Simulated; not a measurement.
# CaS, r2SCAN: a self-consistent calculation at fixed positions

Program: an electronic-structure code (development build), plane waves with its own PAW datasets. The cell is disordered. It was generated, and needn't be a real material.

## Input

Lengths are in Å, energies in eV and positions fractional. Keys for the starting density, mixing and convergence are left out.

```yaml
crystal:
  lattice:
    - [3.643846, -0.69325, -2.110147]
    - [0.266762, 3.877436, 0.076934]
    - [0.548552, -0.247607, 3.406699]
  atoms:
    - { symbol: Ca, position: [0.598436, 0.257827, 0.813848] }
    - { symbol: S, position: [0.232803, 0.723572, 0.141939] }
kpoints:
  mp_grid: { grid: [5, 5, 6], shift: [0.0, 0.0, 0.0] }
magnetization:
  spin_polarized: false
scf:
  occupations: { method: fermi_dirac }
  lower_state_search: "off"
hamiltonian:
  pseudopotentials: { kind: paw }
  xc: r2scan
basis:
  ecutwfc: 500
```

## Result

- Free energy: -2731.2793 eV per cell, -1365.6397 eV per atom (its zero depends on the PAW datasets)
- Energy extrapolated to zero smearing: -2731.2793 eV per cell
- Valence electrons: 16
- k-points at the start of the run: 76
- Spin: not polarised

Electrons near each atom are the smooth valence density's integral over a sphere (radii in Å: Ca 1.40, S 1.32). The spheres may overlap, only waves up to 11 Å⁻¹ are summed, and the values aren't ionic charges.

| Atom | Electrons |
|---|---|
| Ca 1 | 8.33 |
| S 2 | 5.32 |

Long-wave Fourier components of the smooth valence density, as the integral over the cell of the density times exp(-iG·r), in electrons:

| h k l | d, Å | Re | Im |
|---|---|---|---|
| 1 0 0 | 3.976 | -5.14 | -0.10 |
| 0 1 0 | 3.848 | -0.98 | -2.77 |
| 0 0 1 | 3.242 | 4.27 | 3.09 |
| 1 0 -1 | 3.093 | 3.63 | 4.09 |
| 1 -1 0 | 2.974 | -5.60 | -4.53 |
| 1 1 0 | 2.595 | 4.83 | 4.38 |
| 0 1 -1 | 2.590 | -6.33 | -0.80 |
| 1 -1 -1 | 2.439 | -5.69 | -0.36 |
| 1 1 -1 | 2.383 | 4.97 | 0.12 |
| 0 1 1 | 2.381 | 5.04 | -0.91 |
| 1 0 1 | 2.171 | -4.22 | -2.84 |
| 2 0 -1 | 2.039 | -3.15 | -3.17 |
| 1 -1 1 | 2.006 | 1.59 | -2.43 |
| 2 0 0 | 1.988 | 0.53 | -3.47 |

This state isn't known to be the ground state.
